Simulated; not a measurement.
# Cl8Th2, a composed functional: a self-consistent calculation at fixed positions

Program: an electronic-structure code (development build), plane waves with its own PAW datasets. The cell is a known structure type with other elements put in, at an estimated volume, with no exact symmetry. It was generated, and needn't be a real material.

## Input

Lengths are in Å, energies in eV and positions fractional. Keys for the starting density, mixing and convergence are left out.

```yaml
crystal:
  lattice:
    - [-4.20065678, 4.17109165, 3.65928206]
    - [4.22926758, -4.14362342, 3.6605825]
    - [4.29707187, 4.24003952, -3.62805822]
  atoms:
    - { symbol: Cl, position: [0.357478, 0.809459, 0.579872] }
    - { symbol: Cl, position: [0.807455, 0.713254, 0.442065] }
    - { symbol: Cl, position: [0.712132, 0.78392, 0.910661] }
    - { symbol: Cl, position: [0.80337, 0.368115, 0.049468] }
    - { symbol: Cl, position: [0.658198, 0.205398, 0.456858] }
    - { symbol: Cl, position: [0.201059, 0.642011, 0.925579] }
    - { symbol: Cl, position: [0.269273, 0.199766, 0.058558] }
    - { symbol: Cl, position: [0.203394, 0.285337, 0.56827] }
    - { symbol: Th, position: [0.865345, 0.12748, 0.783114] }
    - { symbol: Th, position: [0.106018, 0.8659, 0.260214] }
kpoints:
  mp_grid: { grid: [3, 3, 3], shift: [0.5, 0.0, 0.5] }
magnetization:
  spin_polarized: false
scf:
  occupations: { method: gaussian, width: 0.0115 }
  lower_state_search: "off"
hamiltonian:
  pseudopotentials: { kind: paw }
  xc: { exchange: r2scan, correlation: pbe }
basis:
  ecutwfc: 500
```

## Result

- Free energy: -35178.1222 eV per cell, -3517.8122 eV per atom (its zero depends on the PAW datasets)
- Energy extrapolated to zero smearing: -35178.1222 eV per cell
- Valence electrons: 80
- k-points at the start of the run: 14
- Spin: not polarised

Electrons near each atom are the smooth valence density's integral over a sphere (radii in Å: Cl 1.28, Th 1.40). The spheres may overlap, only waves up to 11 Å⁻¹ are summed, and the values aren't ionic charges.

| Atom | Electrons |
|---|---|
| Cl 1 | 6.33 |
| Cl 2 | 6.29 |
| Cl 3 | 6.33 |
| Cl 4 | 6.42 |
| Cl 5 | 6.30 |
| Cl 6 | 6.27 |
| Cl 7 | 6.30 |
| Cl 8 | 6.26 |
| Th 9 | 8.52 |
| Th 10 | 8.36 |

Long-wave Fourier components of the smooth valence density, as its integral over the cell times exp(-iG·r), in electrons:

| h k l | d, Å | Re | Im |
|---|---|---|---|
| 0 0 1 | 6.056 | 0.76 | 3.43 |
| 1 -1 0 | 5.920 | -1.62 | -0.43 |
| 0 1 0 | 5.574 | 7.58 | 0.39 |
| 1 0 0 | 5.541 | 10.2 | 1.02 |
| 1 0 -1 | 5.532 | 9.05 | 2.60 |
| 0 1 -1 | 5.501 | -7.98 | -1.59 |
| 1 -1 -1 | 4.262 | 19.1 | 3.40 |
| 1 -1 1 | 4.205 | -18.2 | 0.33 |
| 1 1 -1 | 3.660 | -0.11 | -1.10 |
| 0 1 1 | 3.413 | -2.10 | -0.59 |
| 1 0 1 | 3.390 | 2.04 | -1.26 |
| 1 0 -2 | 3.384 | 5.25 | -2.01 |
| 0 1 -2 | 3.363 | 2.12 | -3.61 |
| 1 -2 0 | 3.354 | -0.27 | 0.07 |

This state isn't known to be the ground state.
